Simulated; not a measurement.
# InAg2TmHCl2, r2SCAN +U: a self-consistent calculation at fixed positions

Program: an electronic-structure code (development build), plane waves with its own PAW datasets. The cell is a stack of two films. It was generated, and needn't be a real material.

## Input

Lengths are in Å, energies in eV and positions fractional. Keys for the starting density, mixing and convergence are left out.

```yaml
crystal:
  lattice:
    - [4.690144, 0.076531, -0.060021]
    - [2.278795, -3.866485, 0.096257]
    - [-0.106348, -0.258337, 8.352992]
  atoms:
    - { symbol: In, position: [0.038957, 0.173731, 0.341546] }
    - { symbol: Ag, position: [0.390607, 0.467805, 0.456772] }
    - { symbol: Ag, position: [0.705756, 0.859716, 0.166426] }
    - { symbol: Tm, position: [0.39833, 0.492887, 0.077327] }
    - { symbol: H, position: [0.216902, 0.156753, 0.926032] }
    - { symbol: Cl, position: [0.226403, 0.201269, 0.638772] }
    - { symbol: Cl, position: [0.889725, 0.844272, 0.801457] }
kpoints:
  mp_grid: { grid: [5, 5, 2], shift: [0.5, 0.5, 0.5] }
magnetization:
  spin_polarized: false
scf:
  occupations: { method: gaussian, width: 0.1096 }
hamiltonian:
  pseudopotentials: { kind: paw }
  xc: r2scan
  hubbard:
    projectors: all-electron-ortho-atomic
    sites: [{ species: Tm, l: f, u_eff: 2.93 }]
basis:
  ecutwfc: 500
```

## Result

- Free energy: -35924.1649 eV per cell, -5132.0236 eV per atom (its zero depends on the PAW datasets)
- Energy extrapolated to zero smearing: -35924.1386 eV per cell
- Valence electrons: 89
- k-points at the start of the run: 25
- Spin: not polarised

Electrons near each atom are the smooth valence density's integral over a sphere (radii in Å: In 1.40, Ag 1.40, Tm 1.40, H 0.66, Cl 1.28). The spheres may overlap, only waves up to 11 Å⁻¹ are summed, and the values aren't ionic charges.

| Atom | Electrons |
|---|---|
| In 1 | 11.44 |
| Ag 2 | 18.15 |
| Ag 3 | 18.17 |
| Tm 4 | 20.84 |
| H 5 | 0.52 |
| Cl 6 | 6.26 |
| Cl 7 | 6.15 |

Eigenvalues of the Hubbard occupation matrices (for one spin):

- Tm 4 4f: 0.35 0.99 1.00 1.00 1.00 1.00 1.00

Long-wave Fourier components of the smooth valence density, as its integral over the cell times exp(-iG·r), in electrons:

| h k l | d, Å | Re | Im |
|---|---|---|---|
| 0 0 1 | 8.338 | 3.09 | -28.8 |
| 0 0 2 | 4.169 | 7.33 | -12.9 |
| 1 0 0 | 4.075 | -16.6 | -10.6 |
| 1 1 0 | 3.961 | 6.40 | 21.9 |
| 0 1 0 | 3.897 | -14.1 | -1.65 |
| 1 0 -1 | 3.741 | -11.3 | 0.92 |
| 0 1 1 | 3.619 | 2.66 | 19.2 |
| 1 1 1 | 3.594 | 0.94 | 5.78 |
| 1 0 1 | 3.586 | -3.71 | 19.9 |
| 1 1 -1 | 3.562 | -5.96 | 11.3 |
| 0 1 -1 | 3.449 | -1.01 | 10.3 |
| 1 0 -2 | 2.995 | -23.2 | -35.5 |
| 0 1 2 | 2.940 | -15.4 | -3.54 |
| 1 1 2 | 2.888 | 29.1 | 19.3 |

This state isn't known to be the ground state.
